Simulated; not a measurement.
# Hf4Ru8, PBE: a self-consistent calculation at fixed positions

Program: an electronic-structure code (development build), plane waves with its own PAW datasets. The cell is a known structure type with other elements put in, then strained and with its atoms displaced. It was generated, and needn't be a real material.

## Input

Lengths are in Å, energies in eV and positions fractional. Keys for the starting density, mixing and convergence are left out.

```yaml
crystal:
  lattice:
    - [5.327535, 0.003247, 0.01082]
    - [-2.660955, 4.467975, -0.034836]
    - [0.017908, -0.056239, 8.696153]
  atoms:
    - { symbol: Hf, position: [0.332808, 0.66027, 0.059381] }
    - { symbol: Hf, position: [0.668128, 0.337008, 0.558494] }
    - { symbol: Hf, position: [0.339329, 0.665647, 0.444048] }
    - { symbol: Hf, position: [0.659198, 0.322218, 0.934407] }
    - { symbol: Ru, position: [0.827697, 0.657438, 0.25041] }
    - { symbol: Ru, position: [0.169652, 0.844148, 0.743536] }
    - { symbol: Ru, position: [0.332723, 0.179775, 0.253986] }
    - { symbol: Ru, position: [0.162124, 0.329872, 0.748833] }
    - { symbol: Ru, position: [0.843788, 0.170399, 0.252531] }
    - { symbol: Ru, position: [0.675193, 0.809337, 0.751491] }
    - { symbol: Ru, position: [0.000488, 0.003304, 0.00755] }
    - { symbol: Ru, position: [0.014717, 0.016588, 0.497732] }
kpoints:
  mp_grid: { grid: [4, 4, 2], shift: [0.0, 0.0, 0.0] }
magnetization:
  spin_polarized: false
scf:
  occupations: { method: fermi_dirac }
  lower_state_search: "off"
hamiltonian:
  pseudopotentials: { kind: paw }
  xc: pbe
basis:
  ecutwfc: 420
```

## Result

- Free energy: -109918.9419 eV per cell, -9159.9118 eV per atom (its zero depends on the PAW datasets)
- Energy extrapolated to zero smearing: -109918.7090 eV per cell
- Valence electrons: 232
- k-points at the start of the run: 20
- Spin: not polarised

Electrons near each atom are the smooth valence density's integral over a sphere (radii in Å: Hf 1.40, Ru 1.40). The spheres may overlap, only waves up to 11 Å⁻¹ are summed, and the values aren't ionic charges.

| Atom | Electrons |
|---|---|
| Hf 1 | 23.83 |
| Hf 2 | 23.87 |
| Hf 3 | 23.86 |
| Hf 4 | 23.83 |
| Ru 5 | 15.30 |
| Ru 6 | 15.29 |
| Ru 7 | 15.32 |
| Ru 8 | 15.31 |
| Ru 9 | 15.31 |
| Ru 10 | 15.28 |
| Ru 11 | 15.26 |
| Ru 12 | 15.32 |

Long-wave Fourier components of the smooth valence density, as its integral over the cell times exp(-iG·r), in electrons:

| h k l | d, Å | Re | Im |
|---|---|---|---|
| 0 0 1 | 8.695 | -1.85 | 0.33 |
| 1 0 0 | 4.579 | -4.94 | -1.12 |
| 1 -1 0 | 4.574 | 0.46 | 0.25 |
| 0 1 0 | 4.469 | -7.23 | -3.31 |
| 0 0 2 | 4.348 | 11.6 | -0.04 |
| 1 -1 1 | 4.065 | 7.47 | 0.57 |
| 1 0 -1 | 4.057 | 5.31 | 1.65 |
| 1 0 1 | 4.046 | -5.78 | -0.37 |
| 1 -1 -1 | 4.031 | -8.11 | 1.55 |
| 0 1 -1 | 3.996 | -3.08 | -0.21 |
| 0 1 1 | 3.954 | 4.89 | 0.57 |
| 1 -1 2 | 3.167 | -17.5 | 2.19 |
| 1 0 -2 | 3.158 | -15.5 | 0.29 |
| 1 0 2 | 3.148 | -19.9 | -4.90 |

This state isn't known to be the ground state.
